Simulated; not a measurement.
# Ge4Yb2Fe7, a composed functional: a self-consistent calculation at fixed positions

Program: an electronic-structure code (development build), plane waves with its own PAW datasets. The cell is a crystal's, with a point defect. It was generated, and needn't be a real material.

## Input

Lengths are in Å, energies in eV and positions fractional. Keys for the starting density, mixing and convergence are left out.

```yaml
crystal:
  lattice:
    - [7.382872, 0.080435, -0.066354]
    - [0.080435, 7.202274, 0.042455]
    - [-0.035586, 0.022769, 3.947]
  atoms:
    - { symbol: Ge, position: [0.212421, 0.764678, 0.019592] }
    - { symbol: Ge, position: [0.707725, 0.708952, 0.486822] }
    - { symbol: Ge, position: [0.792883, 0.215975, 0.031418] }
    - { symbol: Ge, position: [0.282751, 0.280507, 0.489525] }
    - { symbol: Yb, position: [0.016043, 0.987567, 0.473925] }
    - { symbol: Yb, position: [0.501995, 0.521369, 0.990467] }
    - { symbol: Fe, position: [0.097506, 0.341391, 0.985169] }
    - { symbol: Fe, position: [0.149287, 0.598094, 0.46763] }
    - { symbol: Fe, position: [0.896997, 0.633382, 0.00242] }
    - { symbol: Fe, position: [0.845525, 0.418826, 0.493599] }
    - { symbol: Fe, position: [0.61478, 0.127749, 0.513045] }
    - { symbol: Fe, position: [0.63262, 0.90991, 0.020522] }
    - { symbol: Fe, position: [0.362793, 0.086161, 0.987104] }
kpoints:
  mp_grid: { grid: [3, 3, 5], shift: [0.5, 0.5, 0.0] }
magnetization:
  spin_polarized: false
scf:
  occupations: { method: gaussian, width: 0.0598 }
  lower_state_search: standard
hamiltonian:
  pseudopotentials: { kind: paw }
  xc: { exchange: r2scan, correlation: pbe }
basis:
  ecutwfc: 500
```

## Result

- Free energy: -76207.5732 eV per cell, -5862.1210 eV per atom (its zero depends on the PAW datasets)
- Energy extrapolated to zero smearing: -76207.5524 eV per cell
- Valence electrons: 216
- k-points at the start of the run: 23
- Spin: not polarised

Electrons near each atom are the smooth valence density's integral over a sphere (radii in Å: Ge 1.40, Yb 1.40, Fe 1.40). The spheres may overlap, only waves up to 11 Å⁻¹ are summed, and the values aren't ionic charges.

| Atom | Electrons |
|---|---|
| Ge 1 | 13.31 |
| Ge 2 | 13.36 |
| Ge 3 | 13.33 |
| Ge 4 | 13.30 |
| Yb 5 | 22.03 |
| Yb 6 | 22.07 |
| Fe 7 | 15.78 |
| Fe 8 | 15.88 |
| Fe 9 | 15.84 |
| Fe 10 | 15.85 |
| Fe 11 | 15.69 |
| Fe 12 | 15.79 |
| Fe 13 | 15.67 |

Long-wave Fourier components of the smooth valence density, as its integral over the cell times exp(-iG·r), in electrons:

| h k l | d, Å | Re | Im |
|---|---|---|---|
| 1 0 0 | 7.381 | 10.8 | 8.06 |
| 0 1 0 | 7.201 | -9.29 | -5.77 |
| 1 1 0 | 5.212 | -12.8 | 7.02 |
| 1 -1 0 | 5.098 | -2.89 | -2.44 |
| 0 0 1 | 3.946 | 13.1 | -8.91 |
| 2 0 0 | 3.690 | -4.09 | -17.4 |
| 0 2 0 | 3.600 | 10.9 | -20.2 |
| 1 0 -1 | 3.507 | -27.4 | -0.76 |
| 0 1 1 | 3.478 | -5.23 | 6.49 |
| 1 0 1 | 3.454 | -25.2 | -12.2 |
| 0 1 -1 | 3.443 | -13.1 | 10.3 |
| 2 1 0 | 3.314 | 19.0 | -9.99 |
| 1 2 0 | 3.264 | -3.64 | 17.5 |
| 2 -1 0 | 3.255 | -14.9 | -14.0 |

This state isn't known to be the ground state.
